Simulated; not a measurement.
# Fe4C4O12, PBE: a self-consistent calculation at fixed positions

Program: an electronic-structure code (development build), plane waves with its own PAW datasets. The cell is a slab in vacuum. It was generated, and needn't be a real material.

## Input

Lengths are in Å, energies in eV and positions fractional. Keys for the starting density, mixing and convergence are left out.

```yaml
crystal:
  lattice:
    - [4.641389, 0.0, 0.0]
    - [2.313458, 4.008078, 0.0]
    - [0.0, 0.0, 18.448326]
  atoms:
    - { symbol: Fe, position: [0.79126, 0.800722, 0.161541] }
    - { symbol: Fe, position: [0.417759, 0.504717, 0.414828] }
    - { symbol: Fe, position: [0.456535, 0.465105, 0.031249] }
    - { symbol: Fe, position: [0.131699, 0.115741, 0.290489] }
    - { symbol: C, position: [0.148153, 0.135238, 0.096175] }
    - { symbol: C, position: [0.807449, 0.794778, 0.355306] }
    - { symbol: C, position: [0.448614, 0.473828, 0.224646] }
    - { symbol: C, position: [0.138009, 0.147778, 0.482831] }
    - { symbol: O, position: [0.395405, 0.861689, 0.092997] }
    - { symbol: O, position: [0.078464, 0.52126, 0.351183] }
    - { symbol: O, position: [0.128416, 0.411701, 0.093389] }
    - { symbol: O, position: [0.798991, 0.062496, 0.353557] }
    - { symbol: O, position: [0.844322, 0.129179, 0.094809] }
    - { symbol: O, position: [0.517466, 0.823614, 0.34725] }
    - { symbol: O, position: [0.168329, 0.737154, 0.220963] }
    - { symbol: O, position: [0.85578, 0.397476, 0.475631] }
    - { symbol: O, position: [0.454013, 0.174172, 0.226307] }
    - { symbol: O, position: [0.108241, 0.862668, 0.485576] }
    - { symbol: O, position: [0.742985, 0.465484, 0.22728] }
    - { symbol: O, position: [0.393609, 0.139677, 0.479297] }
kpoints:
  mp_grid: { grid: [5, 5, 1], shift: [0.5, 0.0, 0.0] }
magnetization:
  spin_polarized: false
scf:
  occupations: { method: fermi_dirac }
  lower_state_search: "off"
hamiltonian:
  pseudopotentials: { kind: paw }
  xc: pbe
basis:
  ecutwfc: 420
```

## Result

- Free energy: -25718.9881 eV per cell, -1285.9494 eV per atom (its zero depends on the PAW datasets)
- Energy extrapolated to zero smearing: -25718.7259 eV per cell
- Valence electrons: 152
- k-points at the start of the run: 13
- Spin: not polarised

Electrons near each atom are the smooth valence density's integral over a sphere (radii in Å: Fe 1.40, C 1.06, O 0.95). The spheres may overlap, only waves up to 11 Å⁻¹ are summed, and the values aren't ionic charges.

| Atom | Electrons |
|---|---|
| Fe 1 | 15.88 |
| Fe 2 | 15.65 |
| Fe 3 | 15.38 |
| Fe 4 | 15.95 |
| C 5 | 6.05 |
| C 6 | 6.30 |
| C 7 | 5.52 |
| C 8 | 6.29 |
| O 9 | 6.07 |
| O 10 | 6.02 |
| O 11 | 6.03 |
| O 12 | 6.06 |
| O 13 | 5.79 |
| O 14 | 5.98 |
| O 15 | 6.00 |
| O 16 | 5.95 |
| O 17 | 5.86 |
| O 18 | 5.73 |
| O 19 | 5.87 |
| O 20 | 6.08 |

Long-wave Fourier components of the smooth valence density, as its integral over the cell times exp(-iG·r), in electrons:

| h k l | d, Å | Re | Im |
|---|---|---|---|
| 0 0 1 | 18.448 | -6.93 | -93.6 |
| 0 0 2 | 9.224 | 3.66 | 0.27 |
| 0 0 3 | 6.149 | -5.14 | -29.2 |
| 0 0 4 | 4.612 | 3.94 | -2.91 |
| 1 0 0 | 4.020 | -6.15 | -11.9 |
| 1 1 0 | 4.013 | 9.48 | 2.18 |
| 0 1 0 | 4.008 | -6.52 | -3.53 |
| 1 0 1 | 3.928 | -9.12 | 5.45 |
| 1 0 -1 | 3.928 | -3.90 | 9.89 |
| 1 1 1 | 3.922 | -0.36 | 8.63 |
| 1 1 -1 | 3.922 | 0.01 | 4.75 |
| 0 1 1 | 3.917 | -2.56 | 0.60 |
| 0 1 -1 | 3.917 | -6.64 | 6.54 |
| 0 0 5 | 3.690 | -7.63 | -16.1 |

This state isn't known to be the ground state.
